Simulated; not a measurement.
# W2C2, PBE: a self-consistent calculation at fixed positions

Program: an electronic-structure code (development build), plane waves with its own PAW datasets. The cell matches entry 2102256 of the Crystallography Open Database, at 1.039 times its volume per atom.

## Input

Lengths are in Å, energies in eV and positions fractional. Keys for the starting density, mixing and convergence are left out.

```yaml
crystal:
  lattice:
    - [1.468361, 2.54327175, 0.0]
    - [4.405083, -2.54327175, 0.0]
    - [0.0, 0.0, 2.8636939]
  atoms:
    - { symbol: W, position: [0.0, 0.0, 0.0], spin: 1.0 }
    - { symbol: W, position: [0.5, 0.5, 0.0], spin: 1.0 }
    - { symbol: C, position: [0.0, 0.66667, 0.5] }
    - { symbol: C, position: [0.5, 0.16667, 0.5] }
kpoints:
  mp_grid: { grid: [6, 4, 6], shift: [0.0, 0.5, 0.5] }
magnetization:
  spin_polarized: true
scf:
  occupations: { method: gaussian, width: 0.0142 }
hamiltonian:
  pseudopotentials: { kind: paw }
  xc: pbe
basis:
  ecutwfc: 420
```

## Result

- Free energy: -21272.1084 eV per cell, -5318.0271 eV per atom (its zero depends on the PAW datasets)
- Energy extrapolated to zero smearing: -21272.1082 eV per cell
- Valence electrons: 36
- k-points at the start of the run: 24
- Spin: collinear, with every site's spin moment under 0.01 μB

Electrons near each atom are the smooth valence density's integral over a sphere (radii in Å: W 1.40, C 1.06). The spheres may overlap, only waves up to 11 Å⁻¹ are summed, and the values aren't ionic charges.

| Atom | Electrons |
|---|---|
| W 1 | 12.86 |
| W 2 | 12.86 |
| C 3 | 4.03 |
| C 4 | 4.03 |

Long-wave Fourier components of the smooth valence density, as its integral over the cell times exp(-iG·r), in electrons:

| h k l | d, Å | Re | Im |
|---|---|---|---|
| 0 0 1 | 2.864 | 9.32 | 0.00 |
| 0 2 0 | 2.543 | 9.83 | -3.28 |
| 1 1 0 | 2.543 | 9.84 | 3.28 |
| 1 -1 0 | 2.543 | 9.84 | -3.28 |
| 0 2 1 | 1.902 | 8.00 | 1.87 |
| 0 2 -1 | 1.902 | 8.00 | 1.87 |
| 1 1 1 | 1.902 | 8.00 | -1.87 |
| 1 1 -1 | 1.902 | 8.00 | -1.87 |
| 1 -1 1 | 1.902 | 8.00 | 1.87 |
| 1 -1 -1 | 1.902 | 8.00 | 1.87 |
| 1 3 0 | 1.468 | 4.28 | 0.00 |
| 1 -3 0 | 1.468 | 4.28 | 0.00 |
| 2 0 0 | 1.468 | 4.27 | 0.00 |
| 0 0 2 | 1.432 | 3.85 | 0.00 |

This state isn't known to be the ground state.
